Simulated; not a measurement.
# Al2V4O8, r2SCAN: a self-consistent calculation at fixed positions

Program: an electronic-structure code (development build), plane waves with its own PAW datasets. The cell is strained, with displaced atoms. It was generated, and needn't be a real material.

## Input

Lengths are in Å, energies in eV and positions fractional. Keys for the starting density, mixing and convergence are left out.

```yaml
crystal:
  lattice:
    - [-0.085111, 3.902059, 4.125125]
    - [4.09174, -0.1111, 4.151114]
    - [4.202105, 4.038414, -0.221466]
  atoms:
    - { symbol: Al, position: [0.003967, 0.009783, 0.95674] }
    - { symbol: Al, position: [0.238638, 0.249383, 0.238745] }
    - { symbol: V, position: [0.611869, 0.620406, 0.610003] }
    - { symbol: V, position: [0.110936, 0.647021, 0.618798] }
    - { symbol: V, position: [0.6237, 0.602938, 0.117398] }
    - { symbol: V, position: [0.62446, 0.134869, 0.602072] }
    - { symbol: O, position: [0.363372, 0.386728, 0.354932] }
    - { symbol: O, position: [0.339964, 0.906622, 0.897341] }
    - { symbol: O, position: [0.38849, 0.378314, 0.859996] }
    - { symbol: O, position: [0.856366, 0.382539, 0.86018] }
    - { symbol: O, position: [0.840145, 0.432872, 0.352683] }
    - { symbol: O, position: [0.874551, 0.854238, 0.913327] }
    - { symbol: O, position: [0.379335, 0.854687, 0.395142] }
    - { symbol: O, position: [0.873277, 0.860288, 0.377736] }
kpoints:
  mp_grid: { grid: [4, 4, 4], shift: [0.5, 0.0, 0.5] }
magnetization:
  spin_polarized: false
scf:
  occupations: { method: fermi_dirac, width: 0.0107 }
  lower_state_search: "off"
hamiltonian:
  pseudopotentials: { kind: paw }
  xc: r2scan
basis:
  ecutwfc: 500
```

## Result

- Free energy: -17309.1052 eV per cell, -1236.3647 eV per atom (its zero depends on the PAW datasets)
- Energy extrapolated to zero smearing: -17309.1027 eV per cell
- Valence electrons: 106
- k-points at the start of the run: 32
- Spin: not polarised

Electrons near each atom are the smooth valence density's integral over a sphere (radii in Å: Al 1.40, V 1.40, O 0.95). The spheres may overlap, only waves up to 11 Å⁻¹ are summed, and the values aren't ionic charges.

| Atom | Electrons |
|---|---|
| Al 1 | 5.09 |
| Al 2 | 3.29 |
| V 3 | 13.28 |
| V 4 | 12.63 |
| V 5 | 12.87 |
| V 6 | 12.37 |
| O 7 | 5.84 |
| O 8 | 5.87 |
| O 9 | 5.80 |
| O 10 | 5.85 |
| O 11 | 5.88 |
| O 12 | 5.90 |
| O 13 | 5.86 |
| O 14 | 5.77 |

Long-wave Fourier components of the smooth valence density, as the integral over the cell of the density times exp(-iG·r), in electrons:

| h k l | d, Å | Re | Im |
|---|---|---|---|
| 0 0 1 | 4.971 | -14.0 | 11.0 |
| 0 1 0 | 4.805 | -16.4 | 15.3 |
| 1 0 0 | 4.756 | -14.1 | 14.1 |
| 1 1 1 | 4.634 | -11.6 | -12.1 |
| 1 1 0 | 4.240 | 3.34 | 0.16 |
| 0 1 1 | 4.186 | 1.85 | -0.29 |
| 1 0 1 | 4.021 | 3.58 | 0.15 |
| 1 0 -1 | 3.050 | 1.05 | -1.46 |
| 0 1 -1 | 3.008 | 0.16 | -3.42 |
| 1 2 1 | 2.913 | -0.21 | -4.23 |
| 1 1 2 | 2.906 | 1.21 | -2.41 |
| 1 -1 0 | 2.894 | 1.95 | -7.89 |
| 2 1 1 | 2.834 | 0.73 | -1.34 |
| 1 1 -1 | 2.620 | 9.24 | -12.4 |

This state isn't known to be the ground state.
